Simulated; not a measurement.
# NdSi8Ni, a composed functional: a self-consistent calculation at fixed positions

Program: an electronic-structure code (development build), plane waves with its own PAW datasets. The system is an isolated atom, molecule or cluster in a periodic box.

## Input

Lengths are in Å, energies in eV and positions fractional. Keys for the starting density, mixing and convergence are left out.

```yaml
crystal:
  lattice:
    - [16.483765, 0.0, 0.0]
    - [0.0, 16.483765, 0.0]
    - [0.0, 0.0, 16.483765]
  atoms:
    - { symbol: Nd, position: [0.5, 0.5, 0.5] }
    - { symbol: Si, position: [0.61938607, 0.38061393, 0.55120798] }
    - { symbol: Si, position: [0.61938607, 0.38061393, 0.44879202] }
    - { symbol: Si, position: [0.61938607, 0.61938607, 0.55120798] }
    - { symbol: Si, position: [0.61938607, 0.61938607, 0.44879202] }
    - { symbol: Ni, position: [0.38061393, 0.5, 0.357755611] }
    - { symbol: Si, position: [0.38061393, 0.38061393, 0.55120798] }
    - { symbol: Si, position: [0.38061393, 0.38061393, 0.44879202] }
    - { symbol: Si, position: [0.38061393, 0.61938607, 0.44879202] }
    - { symbol: Si, position: [0.38061393, 0.61938607, 0.55120798] }
kpoints:
  mp_grid: { grid: [1, 1, 1], shift: [0.0, 0.0, 0.0] }
magnetization:
  spin_polarized: false
scf:
  occupations: { method: gaussian, width: 0.1378 }
  lower_state_search: "off"
hamiltonian:
  pseudopotentials: { kind: paw }
  xc: { exchange: { b88: 0.87, slater: 0.13 }, correlation: pbesol }
basis:
  ecutwfc: 420
```

## Result

- Free energy: -18220.6625 eV per cell, -1822.0662 eV per atom (its zero depends on the PAW datasets)
- Energy extrapolated to zero smearing: -18220.5746 eV per cell
- Valence electrons: 64
- k-points at the start of the run: 1
- Spin: not polarised

Electrons near each atom are the smooth valence density's integral over a sphere (radii in Å: Nd 1.40, Si 1.40, Ni 1.38). The spheres may overlap, only waves up to 11 Å⁻¹ are summed, and the values aren't ionic charges.

| Atom | Electrons |
|---|---|
| Nd 1 | 11.61 |
| Si 2 | 3.70 |
| Si 3 | 3.70 |
| Si 4 | 3.70 |
| Si 5 | 3.70 |
| Ni 6 | 17.18 |
| Si 7 | 3.71 |
| Si 8 | 3.80 |
| Si 9 | 3.80 |
| Si 10 | 3.71 |

Long-wave Fourier components of the smooth valence density, as its integral over the cell times exp(-iG·r), in electrons:

| h k l | d, Å | Re | Im |
|---|---|---|---|
| 0 0 1 | 16.484 | -53.9 | -13.8 |
| 0 1 0 | 16.484 | -53.8 | 0.00 |
| 1 0 0 | 16.484 | -49.0 | -12.1 |
| 0 1 1 | 11.656 | 44.6 | 13.7 |
| 0 1 -1 | 11.656 | 44.6 | -13.7 |
| 1 0 1 | 11.656 | 32.4 | 17.5 |
| 1 0 -1 | 11.656 | 51.0 | -2.46 |
| 1 1 0 | 11.656 | 41.7 | 12.0 |
| 1 -1 0 | 11.656 | 41.7 | 12.0 |
| 1 1 1 | 9.517 | -25.9 | -17.4 |
| 1 1 -1 | 9.517 | -44.2 | 2.45 |
| 1 -1 1 | 9.517 | -25.9 | -17.4 |
| 1 -1 -1 | 9.517 | -44.2 | 2.45 |
| 0 0 2 | 8.242 | 30.7 | 16.8 |

This state isn't known to be the ground state.
